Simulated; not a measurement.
# W4, PBE: a self-consistent calculation at fixed positions

Program: an electronic-structure code (development build), plane waves with its own PAW datasets. The cell is a known structure type with other elements put in, then strained and with its atoms displaced. It was generated, and needn't be a real material.

## Input

Lengths are in Å, energies in eV and positions fractional. Keys for the starting density, mixing and convergence are left out.

```yaml
crystal:
  lattice:
    - [4.097709, 0.008793, 0.007076]
    - [0.008793, 4.138855, 0.027799]
    - [0.007076, 0.027799, 4.196478]
  atoms:
    - { symbol: W, position: [0.960928, 0.00245, 0.990582] }
    - { symbol: W, position: [0.956356, 0.488344, 0.514767] }
    - { symbol: W, position: [0.497159, 0.000727, 0.496978] }
    - { symbol: W, position: [0.508446, 0.532998, 0.993875] }
kpoints:
  mp_grid: { grid: [5, 4, 4], shift: [0.5, 0.5, 0.0] }
magnetization:
  spin_polarized: false
scf:
  occupations: { method: fermi_dirac }
  lower_state_search: "off"
hamiltonian:
  pseudopotentials: { kind: paw }
  xc: pbe
basis:
  ecutwfc: 420
```

## Result

- Free energy: -41536.7568 eV per cell, -10384.1892 eV per atom (its zero depends on the PAW datasets)
- Energy extrapolated to zero smearing: -41536.6749 eV per cell
- Valence electrons: 56
- k-points at the start of the run: 40
- Spin: not polarised

Electrons near each atom are the smooth valence density's integral over a sphere (radii in Å: W 1.40). The spheres may overlap, only waves up to 11 Å⁻¹ are summed, and the values aren't ionic charges.

| Atom | Electrons |
|---|---|
| W 1 | 12.42 |
| W 2 | 12.42 |
| W 3 | 12.41 |
| W 4 | 12.44 |

Long-wave Fourier components of the smooth valence density, as its integral over the cell times exp(-iG·r), in electrons:

| h k l | d, Å | Re | Im |
|---|---|---|---|
| 0 0 1 | 4.196 | 0.03 | 1.71 |
| 0 1 0 | 4.139 | 0.24 | 1.11 |
| 1 0 0 | 4.098 | -0.65 | 5.39 |
| 0 1 1 | 2.966 | 0.10 | 1.32 |
| 1 0 1 | 2.937 | -0.23 | 1.25 |
| 0 1 -1 | 2.927 | 0.10 | 2.61 |
| 1 0 -1 | 2.927 | 0.40 | -0.60 |
| 1 1 0 | 2.918 | -0.01 | -2.79 |
| 1 -1 0 | 2.906 | -0.17 | 1.37 |
| 1 1 1 | 2.409 | 21.0 | 1.89 |
| 1 -1 -1 | 2.397 | 21.0 | 3.26 |
| 1 1 -1 | 2.383 | 20.3 | 1.56 |
| 1 -1 1 | 2.381 | 20.8 | 3.47 |
| 0 0 2 | 2.098 | 16.8 | 0.21 |

This state isn't known to be the ground state.
